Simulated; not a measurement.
# K4B2As4, r2SCAN: a self-consistent calculation at fixed positions

Program: an electronic-structure code (development build), plane waves with its own PAW datasets. The cell is a known structure type with other elements put in, at an estimated volume. It was generated, and needn't be a real material.

## Input

Lengths are in Å, energies in eV and positions fractional. Keys for the starting density, mixing and convergence are left out.

```yaml
crystal:
  lattice:
    - [0.0, 0.0, 6.403876]
    - [6.499719, -3.436655, 3.201938]
    - [6.499719, 3.436655, -3.201938]
  atoms:
    - { symbol: K, position: [0.337, 0.0186, 0.6926] }
    - { symbol: K, position: [0.663, 0.9814, 0.3074] }
    - { symbol: K, position: [0.163, 0.6926, 0.0186] }
    - { symbol: K, position: [0.837, 0.3074, 0.9814] }
    - { symbol: B, position: [0.25, 0.5, 0.5] }
    - { symbol: B, position: [0.75, 0.5, 0.5] }
    - { symbol: As, position: [0.3269, 0.7761, 0.4299] }
    - { symbol: As, position: [0.6731, 0.2239, 0.5701] }
    - { symbol: As, position: [0.1731, 0.4299, 0.7761] }
    - { symbol: As, position: [0.8269, 0.5701, 0.2239] }
kpoints:
  mp_grid: { grid: [4, 3, 3], shift: [0.5, 0.0, 0.0] }
magnetization:
  spin_polarized: false
scf:
  occupations: { method: fermi_dirac }
  lower_state_search: "off"
hamiltonian:
  pseudopotentials: { kind: paw }
  xc: r2scan
basis:
  ecutwfc: 500
```

## Result

- Free energy: -25941.7189 eV per cell, -2594.1719 eV per atom (its zero depends on the PAW datasets)
- Energy extrapolated to zero smearing: -25941.5909 eV per cell
- Valence electrons: 102
- k-points at the start of the run: 12
- Spin: not polarised

Electrons near each atom are the smooth valence density's integral over a sphere (radii in Å: K 1.40, B 1.15, As 1.40). The spheres may overlap, only waves up to 11 Å⁻¹ are summed, and the values aren't ionic charges.

| Atom | Electrons |
|---|---|
| K 1 | 7.83 |
| K 2 | 7.83 |
| K 3 | 7.83 |
| K 4 | 7.83 |
| B 5 | 2.28 |
| B 6 | 2.28 |
| As 7 | 13.92 |
| As 8 | 13.92 |
| As 9 | 13.92 |
| As 10 | 13.92 |

Long-wave Fourier components of the smooth valence density, as its integral over the cell times exp(-iG·r), in electrons:

| h k l | d, Å | Re | Im |
|---|---|---|---|
| 0 1 1 | 6.500 | 12.7 | 0.00 |
| 0 0 1 | 6.076 | -15.4 | 0.00 |
| 0 1 0 | 6.076 | -15.4 | 0.00 |
| 1 0 -2 | 3.801 | -19.4 | 0.00 |
| 1 1 1 | 3.801 | -19.4 | 0.00 |
| 1 2 0 | 3.801 | 19.4 | 0.00 |
| 1 -1 -1 | 3.801 | 19.4 | 0.00 |
| 0 1 2 | 3.666 | -6.65 | 0.00 |
| 0 2 1 | 3.666 | -6.65 | 0.00 |
| 0 1 -1 | 3.437 | -32.2 | 0.00 |
| 0 2 2 | 3.250 | -52.2 | 0.00 |
| 2 1 -1 | 3.202 | 60.8 | 0.00 |
| 0 0 2 | 3.038 | -1.67 | 0.00 |
| 0 2 0 | 3.038 | -1.67 | 0.00 |

This state isn't known to be the ground state.
